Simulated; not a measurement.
# CH3F, r2SCAN: a self-consistent calculation at fixed positions

Program: an electronic-structure code (development build), plane waves with its own PAW datasets. The system is an isolated atom, molecule or cluster in a periodic box.

## Input

Lengths are in Å, energies in eV and positions fractional. Keys for the starting density, mixing and convergence are left out.

```yaml
crystal:
  lattice:
    - [10.95203, 0.0, 0.0]
    - [0.0, 10.911359, 0.0]
    - [0.0, 0.0, 10.881252]
  atoms:
    - { symbol: C, position: [0.462416183, 0.507552396, 0.513441769] }
    - { symbol: H, position: [0.419560623, 0.421124517, 0.544857925] }
    - { symbol: H, position: [0.439863863, 0.578875483, 0.577710298] }
    - { symbol: H, position: [0.424004352, 0.530469761, 0.422289702] }
    - { symbol: F, position: [0.580439377, 0.491914861, 0.509049963] }
kpoints:
  mp_grid: { grid: [1, 1, 1], shift: [0.0, 0.0, 0.0] }
magnetization:
  spin_polarized: true
scf:
  occupations: { method: gaussian, width: 0.0442 }
hamiltonian:
  pseudopotentials: { kind: paw }
  xc: r2scan
total_charge: 1
basis:
  ecutwfc: 500
```

## Result

- Free energy: -1098.4998 eV per cell, -219.7000 eV per atom (its zero depends on the PAW datasets)
- Energy extrapolated to zero smearing: -1098.4998 eV per cell
- Valence electrons: 13
- k-points at the start of the run: 1
- Spin: collinear
- Total spin moment of the cell: about 1.0 μB

Electrons near each atom are the smooth valence density's integral over a sphere (radii in Å: C 1.06, H 0.66, F 0.96). The spheres may overlap, only waves up to 11 Å⁻¹ are summed, and the values aren't ionic charges. The spin moments are the program's own, from other spheres that don't overlap.

| Atom | Electrons | Spin moment, μB |
|---|---|---|
| C 1 | 5.00 | 0.05 |
| H 2 | 0.72 | 0.14 |
| H 3 | 0.87 | 0.01 |
| H 4 | 0.80 | 0.06 |
| F 5 | 6.71 | 0.34 |

Long-wave Fourier components of the smooth valence density, as its integral over the cell times exp(-iG·r), in electrons:

| h k l | d, Å | Re | Im |
|---|---|---|---|
| 1 0 0 | 10.952 | -11.5 | 1.38 |
| 0 1 0 | 10.911 | -12.5 | 0.03 |
| 0 0 1 | 10.881 | -12.4 | 0.90 |
| 1 1 0 | 7.730 | 11.3 | -1.50 |
| 1 -1 0 | 7.730 | 10.8 | -1.39 |
| 1 0 1 | 7.719 | 10.9 | -2.26 |
| 1 0 -1 | 7.719 | 11.0 | -0.64 |
| 0 1 1 | 7.705 | 11.9 | -0.80 |
| 0 1 -1 | 7.705 | 12.0 | 0.85 |
| 1 1 1 | 6.302 | -10.7 | 2.26 |
| 1 1 -1 | 6.302 | -10.9 | 0.76 |
| 1 -1 1 | 6.302 | -10.3 | 2.22 |
| 1 -1 -1 | 6.302 | -10.3 | 0.76 |
| 2 0 0 | 5.476 | 7.57 | -2.17 |

This state isn't known to be the ground state.
